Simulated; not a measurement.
# Eu3Pd4Ge4, r2SCAN +U: a self-consistent calculation at fixed positions

Program: an electronic-structure code (development build), plane waves with its own PAW datasets. The cell is a crystal's, with a point defect. It was generated, and needn't be a real material.

## Input

Lengths are in Å, energies in eV and positions fractional. Keys for the starting density, mixing and convergence are left out.

```yaml
crystal:
  lattice:
    - [6.20246, 0.175203, -0.038122]
    - [0.173928, 6.136625, -0.05309]
    - [-2.522805, -0.13075, 7.050458]
  atoms:
    - { symbol: Eu, position: [0.310309, 0.154163, 0.111118] }
    - { symbol: Eu, position: [0.68614, 0.868143, 0.868371] }
    - { symbol: Eu, position: [0.819661, 0.370179, 0.620245] }
    - { symbol: Pd, position: [0.916371, 0.090834, 0.321962] }
    - { symbol: Pd, position: [0.58066, 0.607629, 0.176759] }
    - { symbol: Pd, position: [0.066135, 0.879649, 0.691646] }
    - { symbol: Pd, position: [0.426017, 0.396171, 0.808027] }
    - { symbol: Ge, position: [0.308672, 0.120642, 0.549] }
    - { symbol: Ge, position: [0.170151, 0.626393, 0.958794] }
    - { symbol: Ge, position: [0.680401, 0.868925, 0.439292] }
    - { symbol: Ge, position: [0.800893, 0.368293, 0.049147] }
kpoints:
  mp_grid: { grid: [3, 3, 3], shift: [0.5, 0.5, 0.0] }
magnetization:
  spin_polarized: false
scf:
  occupations: { method: fermi_dirac, width: 0.0459 }
hamiltonian:
  pseudopotentials: { kind: paw }
  xc: r2scan
  hubbard:
    projectors: all-electron-ortho-atomic
    sites:
      - { species: Eu, l: f, u_eff: 2.74 }
      - { species: Pd, l: d, u_eff: 2.01 }
basis:
  ecutwfc: 500
```

## Result

- Free energy: -71475.3865 eV per cell, -6497.7624 eV per atom (its zero depends on the PAW datasets)
- Energy extrapolated to zero smearing: -71475.3319 eV per cell
- Valence electrons: 179
- k-points at the start of the run: 14
- Spin: not polarised

Electrons near each atom are the smooth valence density's integral over a sphere (radii in Å: Eu 1.40, Pd 1.40, Ge 1.40). The spheres may overlap, only waves up to 11 Å⁻¹ are summed, and the values aren't ionic charges.

| Atom | Electrons |
|---|---|
| Eu 1 | 14.58 |
| Eu 2 | 14.61 |
| Eu 3 | 14.57 |
| Pd 4 | 17.44 |
| Pd 5 | 17.52 |
| Pd 6 | 17.42 |
| Pd 7 | 17.49 |
| Ge 8 | 12.97 |
| Ge 9 | 13.03 |
| Ge 10 | 13.08 |
| Ge 11 | 13.11 |

Eigenvalues of the Hubbard occupation matrices (for one spin):

- Eu 1 4f: 0.01 0.01 0.01 0.20 1.00 1.00 1.00
- Eu 2 4f: 0.01 0.01 0.01 0.17 1.00 1.00 1.00
- Eu 3 4f: 0.00 0.01 0.01 0.18 1.00 1.00 1.00
- Pd 4 4d: 0.90 0.92 0.94 0.96 0.97
- Pd 5 4d: 0.90 0.92 0.95 0.96 0.96
- Pd 6 4d: 0.90 0.92 0.94 0.96 0.96
- Pd 7 4d: 0.90 0.92 0.94 0.95 0.96

Long-wave Fourier components of the smooth valence density, as its integral over the cell times exp(-iG·r), in electrons:

| h k l | d, Å | Re | Im |
|---|---|---|---|
| 0 0 1 | 7.034 | 11.2 | 11.2 |
| 0 1 0 | 6.129 | 8.19 | -8.64 |
| 1 0 0 | 5.822 | -4.29 | 15.2 |
| 1 0 -1 | 5.503 | -29.8 | -13.8 |
| 0 1 -1 | 4.660 | -25.8 | 11.5 |
| 0 1 1 | 4.583 | -38.3 | -0.79 |
| 1 1 0 | 4.325 | 8.58 | -6.63 |
| 1 1 -1 | 4.218 | 30.8 | 5.58 |
| 1 -1 0 | 4.125 | 27.5 | -5.01 |
| 1 -1 -1 | 3.982 | -26.1 | 8.78 |
| 1 0 1 | 3.881 | 0.88 | -3.76 |
| 1 0 -2 | 3.605 | 12.3 | 0.22 |
| 0 0 2 | 3.517 | -0.04 | -10.4 |
| 1 1 1 | 3.312 | -23.0 | 9.97 |

This state isn't known to be the ground state.
